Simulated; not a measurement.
# Ga3Ca2Re4, revPBE: a self-consistent calculation at fixed positions

Program: an electronic-structure code (development build), plane waves with its own PAW datasets. The cell is a crystal's, with a point defect. It was generated, and needn't be a real material.

## Input

Lengths are in Å, energies in eV and positions fractional. Keys for the starting density, mixing and convergence are left out.

```yaml
crystal:
  lattice:
    - [-2.228937, 2.12856, 5.456202]
    - [4.43067, -0.001529, -0.009972]
    - [-0.003057, 8.71837, -0.080467]
  atoms:
    - { symbol: Ga, position: [0.768666, 0.383262, 0.324482] }
    - { symbol: Ga, position: [0.202951, 0.610517, 0.204868] }
    - { symbol: Ga, position: [0.211583, 0.608861, 0.698305] }
    - { symbol: Ca, position: [0.003402, 0.99147, 0.007005] }
    - { symbol: Ca, position: [0.987859, 0.994113, 0.50465] }
    - { symbol: Re, position: [0.495111, 0.24569, 0.619803] }
    - { symbol: Re, position: [0.506949, 0.268712, 0.126178] }
    - { symbol: Re, position: [0.493189, 0.740968, 0.890634] }
    - { symbol: Re, position: [0.498188, 0.747343, 0.373401] }
kpoints:
  mp_grid: { grid: [4, 5, 3], shift: [0.5, 0.5, 0.0] }
magnetization:
  spin_polarized: false
scf:
  occupations: { method: fermi_dirac }
  lower_state_search: "off"
hamiltonian:
  pseudopotentials: { kind: paw }
  xc: revpbe
basis:
  ecutwfc: 420
```

## Result

- Free energy: -58503.6660 eV per cell, -6500.4073 eV per atom (its zero depends on the PAW datasets)
- Energy extrapolated to zero smearing: -58503.4792 eV per cell
- Valence electrons: 119
- k-points at the start of the run: 30
- Spin: not polarised

Electrons near each atom are the smooth valence density's integral over a sphere (radii in Å: Ga 1.40, Ca 1.40, Re 1.40). The spheres may overlap, only waves up to 11 Å⁻¹ are summed, and the values aren't ionic charges.

| Atom | Electrons |
|---|---|
| Ga 1 | 12.42 |
| Ga 2 | 12.26 |
| Ga 3 | 12.02 |
| Ca 4 | 8.34 |
| Ca 5 | 8.36 |
| Re 6 | 13.28 |
| Re 7 | 13.20 |
| Re 8 | 13.14 |
| Re 9 | 13.33 |

Long-wave Fourier components of the smooth valence density, as its integral over the cell times exp(-iG·r), in electrons:

| h k l | d, Å | Re | Im |
|---|---|---|---|
| 0 0 1 | 8.151 | -5.39 | -12.7 |
| 1 0 1 | 5.543 | 9.99 | -5.71 |
| 1 0 0 | 5.471 | -26.0 | -10.8 |
| 1 -1 0 | 4.113 | -10.1 | 4.87 |
| 0 1 0 | 4.100 | -11.9 | 6.95 |
| 0 0 2 | 4.075 | -7.09 | -4.66 |
| 1 0 2 | 4.023 | -13.1 | 7.55 |
| 1 0 -1 | 3.941 | -10.8 | -3.99 |
| 1 -1 1 | 3.885 | -1.67 | 9.76 |
| 0 1 1 | 3.877 | -2.98 | 11.6 |
| 1 -1 -1 | 3.491 | 9.72 | -3.70 |
| 0 1 -1 | 3.480 | 7.39 | -3.33 |
| 1 -1 2 | 3.108 | 5.34 | -2.59 |
| 0 1 2 | 3.106 | 5.33 | -2.50 |

This state isn't known to be the ground state.
